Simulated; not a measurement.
# Al3Er3Ga2Ni, PBE: a self-consistent calculation at fixed positions

Program: an electronic-structure code (development build), plane waves with its own PAW datasets. The cell is a known structure type with other elements put in, at an estimated volume. It was generated, and needn't be a real material.

## Input

Lengths are in Å, energies in eV and positions fractional. Keys for the starting density, mixing and convergence are left out.

```yaml
crystal:
  lattice:
    - [3.42000351, 5.92361919, 0.0]
    - [-3.42000351, 5.92361919, 0.0]
    - [0.0, 0.0, 4.09183664]
  atoms:
    - { symbol: Al, position: [0.2268, 0.7732, 0.5] }
    - { symbol: Al, position: [0.7732, 0.0, 0.5] }
    - { symbol: Al, position: [0.0, 0.2268, 0.5] }
    - { symbol: Er, position: [0.5963, 0.4037, 0.0], spin: 3.0 }
    - { symbol: Er, position: [0.4037, 0.0, 0.0], spin: 3.0 }
    - { symbol: Er, position: [0.0, 0.5963, 0.0], spin: 3.0 }
    - { symbol: Ga, position: [0.33333, 0.33334, 0.5] }
    - { symbol: Ga, position: [0.66667, 0.66666, 0.5] }
    - { symbol: Ni, position: [0.0, 0.0, 0.0], spin: 2.0 }
kpoints:
  mp_grid: { grid: [3, 3, 5], shift: [0.0, 0.0, 0.0] }
magnetization:
  spin_polarized: true
scf:
  occupations: { method: tetrahedron }
hamiltonian:
  pseudopotentials: { kind: paw }
  xc: pbe
basis:
  ecutwfc: 420
```

## Result

- Free energy: -51284.9385 eV per cell, -5698.3265 eV per atom (its zero depends on the PAW datasets)
- Valence electrons: 119
- k-points at the start of the run: 23 (the crystal's symmetry wasn't imposed)
- Spin: collinear
- Total spin moment of the cell: about 8.3 μB

Electrons near each atom are the smooth valence density's integral over a sphere (radii in Å: Al 1.40, Er 1.40, Ga 1.40, Ni 1.38). The spheres may overlap, only waves up to 11 Å⁻¹ are summed, and the values aren't ionic charges. The spin moments are the program's own, from other spheres that don't overlap.

| Atom | Electrons | Spin moment, μB |
|---|---|---|
| Al 1 | 2.27 | 0.00 |
| Al 2 | 2.27 | 0.00 |
| Al 3 | 2.27 | 0.00 |
| Er 4 | 19.99 | 2.69 |
| Er 5 | 19.99 | 2.69 |
| Er 6 | 19.99 | 2.69 |
| Ga 7 | 12.27 | 0.01 |
| Ga 8 | 12.27 | 0.01 |
| Ni 9 | 17.84 | 0.06 |

Long-wave Fourier components of the smooth valence density, as its integral over the cell times exp(-iG·r), in electrons:

| h k l | d, Å | Re | Im |
|---|---|---|---|
| 0 1 0 | 5.924 | -4.87 | 0.00 |
| 1 0 0 | 5.924 | -4.87 | 0.00 |
| 1 1 0 | 5.924 | -4.87 | 0.00 |
| 0 0 1 | 4.092 | 41.9 | 0.00 |
| 1 -1 0 | 3.420 | 13.3 | -31.0 |
| 1 2 0 | 3.420 | 13.3 | -31.0 |
| 2 1 0 | 3.420 | 13.3 | 31.0 |
| 0 1 1 | 3.367 | 13.0 | 0.00 |
| 0 1 -1 | 3.367 | 13.0 | 0.00 |
| 1 0 1 | 3.367 | 13.0 | 0.00 |
| 1 0 -1 | 3.367 | 13.0 | 0.00 |
| 1 1 1 | 3.367 | 13.0 | 0.00 |
| 1 1 -1 | 3.367 | 13.0 | 0.00 |
| 0 2 0 | 2.962 | 28.3 | 0.00 |

This state isn't known to be the ground state. An open f shell has many self-consistent states, and a run often ends in a higher one.
